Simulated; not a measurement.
# Tl4Pb2Hf2S8, PBE: a self-consistent calculation at fixed positions

Program: an electronic-structure code (development build), plane waves with its own PAW datasets. The cell is strained, with displaced atoms. It was generated, and needn't be a real material.

## Input

Lengths are in Å, energies in eV and positions fractional. Keys for the starting density, mixing and convergence are left out.

```yaml
crystal:
  lattice:
    - [-0.018815, 8.210786, 0.188575]
    - [7.801883, -4.123086, -0.047884]
    - [2.1925, -0.150288, -6.202189]
  atoms:
    - { symbol: Tl, position: [0.60907, 0.511337, 0.762154] }
    - { symbol: Tl, position: [0.109215, 0.501557, 0.736638] }
    - { symbol: Tl, position: [0.395529, 0.520914, 0.211599] }
    - { symbol: Tl, position: [0.870355, 0.494983, 0.269914] }
    - { symbol: Pb, position: [0.60216, 0.000632, 0.756621] }
    - { symbol: Pb, position: [0.372381, 0.974329, 0.26041] }
    - { symbol: Hf, position: [0.096769, 0.972777, 0.769681] }
    - { symbol: Hf, position: [0.90442, 0.999164, 0.262678] }
    - { symbol: S, position: [0.195523, 0.178344, 0.980065] }
    - { symbol: S, position: [0.998916, 0.825953, 0.496785] }
    - { symbol: S, position: [0.791698, 0.78522, 0.001243] }
    - { symbol: S, position: [0.008145, 0.209862, 0.468402] }
    - { symbol: S, position: [0.44274, 0.186845, 0.529212] }
    - { symbol: S, position: [0.21255, 0.760752, 0.943798] }
    - { symbol: S, position: [0.550401, 0.790073, 0.465909] }
    - { symbol: S, position: [0.758364, 0.215843, 0.038129] }
kpoints:
  mp_grid: { grid: [3, 3, 3], shift: [0.5, 0.0, 0.0] }
magnetization:
  spin_polarized: false
scf:
  occupations: { method: fermi_dirac }
  lower_state_search: "off"
hamiltonian:
  pseudopotentials: { kind: paw }
  xc: pbe
basis:
  ecutwfc: 420
```

## Result

- Free energy: -108261.2147 eV per cell, -6766.3259 eV per atom (its zero depends on the PAW datasets)
- Energy extrapolated to zero smearing: -108261.2140 eV per cell
- Valence electrons: 180
- k-points at the start of the run: 14
- Spin: not polarised

Electrons near each atom are the smooth valence density's integral over a sphere (radii in Å: Tl 1.40, Pb 1.40, Hf 1.40, S 1.32). The spheres may overlap, only waves up to 11 Å⁻¹ are summed, and the values aren't ionic charges.

| Atom | Electrons |
|---|---|
| Tl 1 | 11.18 |
| Tl 2 | 11.19 |
| Tl 3 | 11.17 |
| Tl 4 | 11.18 |
| Pb 5 | 11.91 |
| Pb 6 | 11.91 |
| Hf 7 | 24.04 |
| Hf 8 | 24.09 |
| S 9 | 5.42 |
| S 10 | 5.67 |
| S 11 | 5.39 |
| S 12 | 5.36 |
| S 13 | 5.30 |
| S 14 | 5.38 |
| S 15 | 5.32 |
| S 16 | 5.25 |

Long-wave Fourier components of the smooth valence density, as its integral over the cell times exp(-iG·r), in electrons:

| h k l | d, Å | Re | Im |
|---|---|---|---|
| 0 1 0 | 7.362 | 38.3 | 8.39 |
| 1 0 0 | 7.200 | 24.9 | -0.42 |
| 1 -1 0 | 7.133 | 21.9 | -3.38 |
| 0 0 1 | 6.210 | 1.68 | 0.13 |
| 0 1 1 | 5.769 | -5.33 | 0.50 |
| 1 -1 -1 | 5.228 | -16.0 | 0.82 |
| 1 0 1 | 5.008 | 15.9 | -3.11 |
| 1 0 -1 | 4.447 | -15.0 | -1.43 |
| 1 -1 1 | 4.281 | 18.3 | -3.83 |
| 1 1 0 | 4.232 | 23.0 | -2.33 |
| 1 -2 0 | 4.192 | 14.6 | -8.46 |
| 0 1 -1 | 4.127 | 0.74 | 1.70 |
| 2 -1 0 | 4.102 | 9.35 | -1.34 |
| 1 -2 -1 | 4.099 | -21.1 | 2.95 |

This state isn't known to be the ground state.
